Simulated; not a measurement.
# SmSe, PBE: a self-consistent calculation at fixed positions

Program: an electronic-structure code (development build), plane waves with its own PAW datasets. The cell is a known structure type with other elements put in, then strained and with its atoms displaced. It was generated, and needn't be a real material.

## Input

Lengths are in Å, energies in eV and positions fractional. Keys for the starting density, mixing and convergence are left out.

```yaml
crystal:
  lattice:
    - [0.035015, 2.948461, 2.922705]
    - [2.924116, 0.02935, 2.92837]
    - [2.887515, 2.917525, 0.06595]
  atoms:
    - { symbol: Sm, position: [0.987019, 0.96934, 0.076383] }
    - { symbol: Se, position: [0.504094, 0.514504, 0.489647] }
kpoints:
  mp_grid: { grid: [5, 5, 6], shift: [0.5, 0.0, 0.0] }
magnetization:
  spin_polarized: false
scf:
  occupations: { method: fermi_dirac }
  lower_state_search: "off"
hamiltonian:
  pseudopotentials: { kind: paw }
  xc: pbe
basis:
  ecutwfc: 420
```

## Result

- Free energy: -13712.8375 eV per cell, -6856.4188 eV per atom (its zero depends on the PAW datasets)
- Energy extrapolated to zero smearing: -13712.4580 eV per cell
- Valence electrons: 32
- k-points at the start of the run: 76
- Spin: not polarised

Electrons near each atom are the smooth valence density's integral over a sphere (radii in Å: Sm 1.40, Se 1.40). The spheres may overlap, only waves up to 11 Å⁻¹ are summed, and the values aren't ionic charges.

| Atom | Electrons |
|---|---|
| Sm 1 | 13.83 |
| Se 2 | 15.26 |

Long-wave Fourier components of the smooth valence density, as the integral over the cell of the density times exp(-iG·r), in electrons:

| h k l | d, Å | Re | Im |
|---|---|---|---|
| 1 1 1 | 3.398 | -2.26 | -1.38 |
| 0 1 0 | 3.353 | -2.22 | 2.92 |
| 1 0 0 | 3.344 | -2.12 | 1.09 |
| 0 0 1 | 3.297 | -3.16 | -5.16 |
| 1 0 1 | 2.918 | 18.5 | -2.85 |
| 1 1 0 | 2.891 | 18.6 | 1.02 |
| 0 1 1 | 2.888 | 18.7 | -2.65 |
| 2 1 1 | 2.075 | 13.4 | -1.30 |
| 1 2 1 | 2.069 | 13.4 | -1.22 |
| 1 -1 0 | 2.053 | 13.3 | -0.07 |
| 1 1 2 | 2.051 | 12.1 | -3.27 |
| 0 1 -1 | 2.033 | 11.9 | 2.04 |
| 1 0 -1 | 2.018 | 12.2 | 2.05 |
| 2 1 2 | 1.770 | -3.45 | -2.21 |

This state isn't known to be the ground state. Spin polarisation was switched off, and a magnetic state may lie much lower.
